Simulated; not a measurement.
# CRh2B2Ce, BLYP: a self-consistent calculation at fixed positions

Program: an electronic-structure code (development build), plane waves with its own PAW datasets. The cell matches entry 1531790 of the Crystallography Open Database, at 1.036 times its volume per atom.

## Input

Lengths are in Å, energies in eV and positions fractional. Keys for the starting density, mixing and convergence are left out.

```yaml
crystal:
  lattice:
    - [0.0, 3.888404, 0.0]
    - [3.888404, 0.0, 0.0]
    - [1.944202, 1.944202, -5.148113]
  atoms:
    - { symbol: C, position: [0.0, 0.0, 0.0] }
    - { symbol: Rh, position: [0.75, 0.25, 0.5] }
    - { symbol: Rh, position: [0.25, 0.75, 0.5] }
    - { symbol: B, position: [0.14772, 0.14772, 0.70456] }
    - { symbol: B, position: [0.85228, 0.85228, 0.29544] }
    - { symbol: Ce, position: [0.5, 0.5, 0.0] }
kpoints:
  mp_grid: { grid: [5, 5, 4], shift: [0.5, 0.5, 0.5] }
magnetization:
  spin_polarized: false
scf:
  occupations: { method: fermi_dirac }
  lower_state_search: "off"
hamiltonian:
  pseudopotentials: { kind: paw }
  xc: blyp
basis:
  ecutwfc: 420
```

## Result

- Free energy: -19997.0649 eV per cell, -3332.8442 eV per atom (its zero depends on the PAW datasets)
- Energy extrapolated to zero smearing: -19996.9848 eV per cell
- Valence electrons: 56
- k-points at the start of the run: 30
- Spin: not polarised

Electrons near each atom are the smooth valence density's integral over a sphere (radii in Å: C 1.06, Rh 1.40, B 1.15, Ce 1.40). The spheres may overlap, only waves up to 11 Å⁻¹ are summed, and the values aren't ionic charges.

| Atom | Electrons |
|---|---|
| C 1 | 4.14 |
| Rh 2 | 16.60 |
| Rh 3 | 16.60 |
| B 4 | 3.35 |
| B 5 | 3.35 |
| Ce 6 | 9.31 |

Long-wave Fourier components of the smooth valence density, as its integral over the cell times exp(-iG·r), in electrons:

| h k l | d, Å | Re | Im |
|---|---|---|---|
| 0 0 1 | 5.148 | -18.4 | 0.00 |
| 0 1 0 | 3.638 | -1.04 | 0.00 |
| 0 1 1 | 3.638 | -1.04 | 0.00 |
| 1 0 0 | 3.638 | -1.04 | 0.00 |
| 1 0 1 | 3.638 | -1.04 | 0.00 |
| 1 1 1 | 2.749 | -11.3 | 0.00 |
| 1 -1 0 | 2.749 | -11.3 | 0.00 |
| 0 0 2 | 2.574 | 22.1 | 0.00 |
| 0 1 -1 | 2.573 | -3.29 | 0.00 |
| 1 0 -1 | 2.573 | -3.29 | 0.00 |
| 0 1 2 | 2.573 | -3.29 | 0.00 |
| 1 0 2 | 2.573 | -3.29 | 0.00 |
| 1 1 0 | 2.425 | 21.6 | 0.00 |
| 1 1 2 | 2.425 | 21.6 | 0.00 |

This state isn't known to be the ground state.
